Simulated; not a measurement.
# Li4Zn2Sn2Se8, PBE: a self-consistent calculation at fixed positions

Program: an electronic-structure code (development build), plane waves with its own PAW datasets. The cell is a slab in vacuum. It was generated, and needn't be a real material.

## Input

Lengths are in Å, energies in eV and positions fractional. Keys for the starting density, mixing and convergence are left out.

```yaml
crystal:
  lattice:
    - [7.04221, 0.0, 0.0]
    - [0.060598, 8.538842, 0.0]
    - [0.0, 0.0, 18.203169]
  atoms:
    - { symbol: Li, position: [0.166653, 0.383585, 0.071026] }
    - { symbol: Li, position: [0.821672, 0.831221, 0.238802] }
    - { symbol: Li, position: [0.652326, 0.083804, 0.068997] }
    - { symbol: Li, position: [0.283702, 0.588878, 0.254134] }
    - { symbol: Zn, position: [0.68298, 0.594588, 0.05921] }
    - { symbol: Zn, position: [0.296369, 0.091588, 0.250803] }
    - { symbol: Sn, position: [0.782041, 0.361409, 0.260828] }
    - { symbol: Sn, position: [0.145292, 0.859715, 0.058511] }
    - { symbol: Se, position: [0.80743, 0.363598, 0.103433] }
    - { symbol: Se, position: [0.124261, 0.856086, 0.296106] }
    - { symbol: Se, position: [0.336535, 0.65062, 0.109869] }
    - { symbol: Se, position: [0.597643, 0.113349, 0.286412] }
    - { symbol: Se, position: [0.816585, 0.865013, 0.122802] }
    - { symbol: Se, position: [0.154481, 0.346923, 0.283195] }
    - { symbol: Se, position: [0.61342, 0.597835, 0.282952] }
    - { symbol: Se, position: [0.293192, 0.099701, 0.112819] }
kpoints:
  mp_grid: { grid: [3, 2, 1], shift: [0.5, 0.5, 0.0] }
magnetization:
  spin_polarized: false
scf:
  occupations: { method: fermi_dirac }
  lower_state_search: "off"
hamiltonian:
  pseudopotentials: { kind: paw }
  xc: pbe
basis:
  ecutwfc: 420
```

## Result

- Free energy: -63264.9307 eV per cell, -3954.0582 eV per atom (its zero depends on the PAW datasets)
- Energy extrapolated to zero smearing: -63264.7969 eV per cell
- Valence electrons: 192
- k-points at the start of the run: 3
- Spin: not polarised

Electrons near each atom are the smooth valence density's integral over a sphere (radii in Å: Li 1.40, Zn 1.40, Sn 1.40, Se 1.40). The spheres may overlap, only waves up to 11 Å⁻¹ are summed, and the values aren't ionic charges.

| Atom | Electrons |
|---|---|
| Li 1 | 2.50 |
| Li 2 | 3.10 |
| Li 3 | 2.62 |
| Li 4 | 2.92 |
| Zn 5 | 11.05 |
| Zn 6 | 11.45 |
| Sn 7 | 12.26 |
| Sn 8 | 12.32 |
| Se 9 | 15.04 |
| Se 10 | 14.89 |
| Se 11 | 15.06 |
| Se 12 | 15.08 |
| Se 13 | 15.07 |
| Se 14 | 14.99 |
| Se 15 | 15.08 |
| Se 16 | 15.07 |

Long-wave Fourier components of the smooth valence density, as the integral over the cell of the density times exp(-iG·r), in electrons:

| h k l | d, Å | Re | Im |
|---|---|---|---|
| 0 0 1 | 18.203 | 61.5 | -146 |
| 0 0 2 | 9.102 | -53.0 | -51.7 |
| 0 1 0 | 8.539 | 2.79 | 2.64 |
| 0 1 1 | 7.731 | -5.60 | 11.4 |
| 0 1 -1 | 7.731 | 6.92 | 17.1 |
| 1 0 0 | 7.042 | -1.99 | -2.64 |
| 1 0 1 | 6.568 | 0.01 | 5.04 |
| 1 0 -1 | 6.568 | 4.88 | -2.29 |
| 0 1 2 | 6.227 | 10.1 | 18.7 |
| 0 1 -2 | 6.227 | -14.5 | 23.8 |
| 0 0 3 | 6.068 | 20.7 | -3.16 |
| 1 0 2 | 5.570 | 8.70 | 0.32 |
| 1 0 -2 | 5.570 | 3.54 | 4.03 |
| 1 1 0 | 5.452 | 10.4 | -25.0 |

This state isn't known to be the ground state.
